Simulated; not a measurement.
# Sm2O2, r2SCAN: a self-consistent calculation at fixed positions

Program: an electronic-structure code (development build), plane waves with its own PAW datasets. The cell is a known structure type with other elements put in, at an estimated volume. It was generated, and needn't be a real material.

## Input

Lengths are in Å, energies in eV and positions fractional. Keys for the starting density, mixing and convergence are left out.

```yaml
crystal:
  lattice:
    - [2.63516078, 2.63516078, 0.0]
    - [-2.63516078, 2.63516078, 0.0]
    - [0.0, 0.0, 5.27032156]
  atoms:
    - { symbol: Sm, position: [0.0, 0.0, 0.0], spin: 6.0 }
    - { symbol: Sm, position: [0.5, 0.5, 0.5], spin: 6.0 }
    - { symbol: O, position: [0.0, 0.0, 0.5] }
    - { symbol: O, position: [0.5, 0.5, 0.0] }
kpoints:
  mp_grid: { grid: [5, 5, 4], shift: [0.0, 0.0, 0.0] }
magnetization:
  spin_polarized: true
scf:
  occupations: { method: gaussian, width: 0.0112 }
hamiltonian:
  pseudopotentials: { kind: paw }
  xc: r2scan
basis:
  ecutwfc: 500
```

## Result

- Free energy: -17660.2979 eV per cell, -4415.0745 eV per atom (its zero depends on the PAW datasets)
- Energy extrapolated to zero smearing: -17660.2977 eV per cell
- Valence electrons: 44
- k-points at the start of the run: 51 (the crystal's symmetry wasn't imposed)
- Spin: collinear
- Total spin moment of the cell: about 11.9 μB

Electrons near each atom are the smooth valence density's integral over a sphere (radii in Å: Sm 1.40, O 0.95). The spheres may overlap, only waves up to 11 Å⁻¹ are summed, and the values aren't ionic charges. The spin moments are the program's own, from other spheres that don't overlap.

| Atom | Electrons | Spin moment, μB |
|---|---|---|
| Sm 1 | 13.76 | 5.64 |
| Sm 2 | 13.76 | 5.64 |
| O 3 | 5.61 | -0.08 |
| O 4 | 5.61 | -0.08 |

Long-wave Fourier components of the smooth valence density, as its integral over the cell times exp(-iG·r), in electrons:

| h k l | d, Å | Re | Im |
|---|---|---|---|
| 0 1 1 | 3.043 | 8.64 | 0.00 |
| 0 1 -1 | 3.043 | 8.64 | 0.00 |
| 1 0 1 | 3.043 | 8.64 | 0.00 |
| 1 0 -1 | 3.043 | 8.64 | 0.00 |
| 0 0 2 | 2.635 | 23.8 | 0.00 |
| 1 1 0 | 2.635 | 23.8 | 0.00 |
| 1 -1 0 | 2.635 | 23.8 | 0.00 |
| 0 2 0 | 1.863 | 14.4 | 0.00 |
| 1 1 2 | 1.863 | 14.5 | 0.00 |
| 1 1 -2 | 1.863 | 14.5 | 0.00 |
| 1 -1 2 | 1.863 | 14.4 | 0.00 |
| 1 -1 -2 | 1.863 | 14.4 | 0.00 |
| 2 0 0 | 1.863 | 14.4 | 0.00 |
| 0 2 1 | 1.757 | -0.05 | 0.00 |

This state isn't known to be the ground state. An open f shell has many self-consistent states, and a run often ends in a higher one.
